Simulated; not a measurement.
# SeS3Re2Sc2, r2SCAN +U: a self-consistent calculation at fixed positions

Program: an electronic-structure code (development build), plane waves with its own PAW datasets. The cell is a crystal's, with a point defect. It was generated, and needn't be a real material.

## Input

Lengths are in Å, energies in eV and positions fractional. Keys for the starting density, mixing and convergence are left out.

```yaml
crystal:
  lattice:
    - [5.846398, 3.380595, 0.012227]
    - [-1.94337, 3.371192, 0.018199]
    - [1.946636, 3.407403, 6.334489]
  atoms:
    - { symbol: Se, position: [0.295285, 0.602187, 0.764136] }
    - { symbol: S, position: [0.768068, 0.127366, 0.781899] }
    - { symbol: S, position: [0.185259, 0.850385, 0.255902] }
    - { symbol: S, position: [0.722027, 0.376317, 0.248692] }
    - { symbol: Re, position: [0.465055, 0.782001, 0.413705] }
    - { symbol: Re, position: [0.965904, 0.300604, 0.415928] }
    - { symbol: Sc, position: [0.001593, 0.012099, 0.995618] }
    - { symbol: Sc, position: [0.493374, 0.497918, 0.992099] }
kpoints:
  mp_grid: { grid: [3, 5, 3], shift: [0.5, 0.5, 0.0] }
magnetization:
  spin_polarized: false
scf:
  occupations: { method: fermi_dirac }
  lower_state_search: "off"
hamiltonian:
  pseudopotentials: { kind: paw }
  xc: r2scan
  hubbard:
    projectors: all-electron-ortho-atomic
    sites: [{ species: Re, l: d, u_eff: 3.98 }]
basis:
  ecutwfc: 500
```

## Result

- Free energy: -34235.0105 eV per cell, -4279.3763 eV per atom (its zero depends on the PAW datasets)
- Energy extrapolated to zero smearing: -34234.9848 eV per cell
- Valence electrons: 86
- k-points at the start of the run: 23
- Spin: not polarised

Electrons near each atom are the smooth valence density's integral over a sphere (radii in Å: Se 1.40, S 1.32, Re 1.40, Sc 1.40). The spheres may overlap, only waves up to 11 Å⁻¹ are summed, and the values aren't ionic charges.

| Atom | Electrons |
|---|---|
| Se 1 | 15.53 |
| S 2 | 5.54 |
| S 3 | 5.63 |
| S 4 | 5.55 |
| Re 5 | 13.67 |
| Re 6 | 13.72 |
| Sc 7 | 9.45 |
| Sc 8 | 9.45 |

Eigenvalues of the Hubbard occupation matrices (for one spin):

- Re 5 5d: 0.25 0.27 0.74 0.91 0.91
- Re 6 5d: 0.28 0.32 0.69 0.89 0.90

Long-wave Fourier components of the smooth valence density, as its integral over the cell times exp(-iG·r), in electrons:

| h k l | d, Å | Re | Im |
|---|---|---|---|
| 0 0 1 | 6.319 | -1.41 | -3.04 |
| 1 0 1 | 5.965 | 8.82 | -5.11 |
| 1 0 0 | 5.947 | -2.39 | -9.11 |
| 0 1 1 | 3.729 | -3.67 | -7.41 |
| 0 1 0 | 3.709 | -8.97 | 4.83 |
| 1 0 2 | 3.580 | 3.59 | 6.93 |
| 1 0 -1 | 3.568 | -8.71 | 3.26 |
| 2 0 1 | 3.377 | -8.72 | -21.2 |
| 1 1 1 | 3.373 | -5.38 | 23.8 |
| 1 -1 0 | 3.370 | -4.38 | 25.2 |
| 0 0 2 | 3.159 | 1.82 | 19.7 |
| 1 1 2 | 2.988 | 9.70 | -11.0 |
| 2 0 2 | 2.983 | 27.7 | 11.4 |
| 1 -1 -1 | 2.981 | 27.2 | -12.1 |

This state isn't known to be the ground state.
